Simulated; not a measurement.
# Ag2Cu4O4, r2SCAN: a self-consistent calculation at fixed positions

Program: an electronic-structure code (development build), plane waves with its own PAW datasets. The cell is a known structure type with other elements put in, then strained and with its atoms displaced. It was generated, and needn't be a real material.

## Input

Lengths are in Å, energies in eV and positions fractional. Keys for the starting density, mixing and convergence are left out.

```yaml
crystal:
  lattice:
    - [0.059762, 5.775259, -0.049632]
    - [5.243853, 0.054558, 0.000457]
    - [2.651437, 2.951665, -4.282705]
  atoms:
    - { symbol: Ag, position: [0.365769, 0.137975, 0.748574] }
    - { symbol: Ag, position: [0.639564, 0.874885, 0.211973] }
    - { symbol: Cu, position: [0.523161, 0.520013, 0.993284] }
    - { symbol: Cu, position: [0.984995, 0.526767, 0.001801] }
    - { symbol: O, position: [0.836757, 0.27993, 0.396879] }
    - { symbol: O, position: [0.263711, 0.341911, 0.368646] }
    - { symbol: O, position: [0.202461, 0.723702, 0.586776] }
    - { symbol: O, position: [0.748682, 0.753065, 0.589982] }
    - { symbol: Cu, position: [0.020716, 0.010898, 0.472878] }
    - { symbol: Cu, position: [0.02714, 0.486064, 0.472972] }
kpoints:
  mp_grid: { grid: [4, 4, 4], shift: [0.0, 0.0, 0.5] }
magnetization:
  spin_polarized: false
scf:
  occupations: { method: cold, width: 0.2149 }
  lower_state_search: "off"
hamiltonian:
  pseudopotentials: { kind: paw }
  xc: r2scan
basis:
  ecutwfc: 500
```

## Result

- Free energy: -43997.4430 eV per cell, -4399.7443 eV per atom (its zero depends on the PAW datasets)
- Energy extrapolated to zero smearing: -43997.4355 eV per cell
- Valence electrons: 138
- k-points at the start of the run: 32
- Spin: not polarised

Electrons near each atom are the smooth valence density's integral over a sphere (radii in Å: Ag 1.40, Cu 1.40, O 0.95). The spheres may overlap, only waves up to 11 Å⁻¹ are summed, and the values aren't ionic charges.

| Atom | Electrons |
|---|---|
| Ag 1 | 17.86 |
| Ag 2 | 17.93 |
| Cu 3 | 19.96 |
| Cu 4 | 19.54 |
| O 5 | 5.82 |
| O 6 | 6.16 |
| O 7 | 5.74 |
| O 8 | 5.83 |
| Cu 9 | 20.23 |
| Cu 10 | 20.25 |

Long-wave Fourier components of the smooth valence density, as its integral over the cell times exp(-iG·r), in electrons:

| h k l | d, Å | Re | Im |
|---|---|---|---|
| 1 0 1 | 4.817 | -16.6 | 4.07 |
| 1 0 0 | 4.741 | 16.3 | -1.13 |
| 0 1 0 | 4.465 | -16.3 | 2.37 |
| 0 1 1 | 4.464 | -16.7 | 9.51 |
| 0 0 1 | 4.258 | -12.4 | -6.04 |
| 1 1 1 | 3.922 | -3.64 | -1.71 |
| 1 -1 0 | 3.842 | 4.15 | 2.28 |
| 1 1 2 | 2.901 | 26.8 | 1.81 |
| 2 0 1 | 2.887 | -9.37 | -0.77 |
| 1 -1 1 | 2.869 | 28.0 | -4.92 |
| 1 1 0 | 2.869 | -25.9 | -1.21 |
| 1 -1 -1 | 2.836 | -25.8 | -6.90 |
| 0 2 1 | 2.622 | 37.0 | -14.9 |
| 1 0 2 | 2.565 | 45.9 | 12.8 |

This state isn't known to be the ground state.
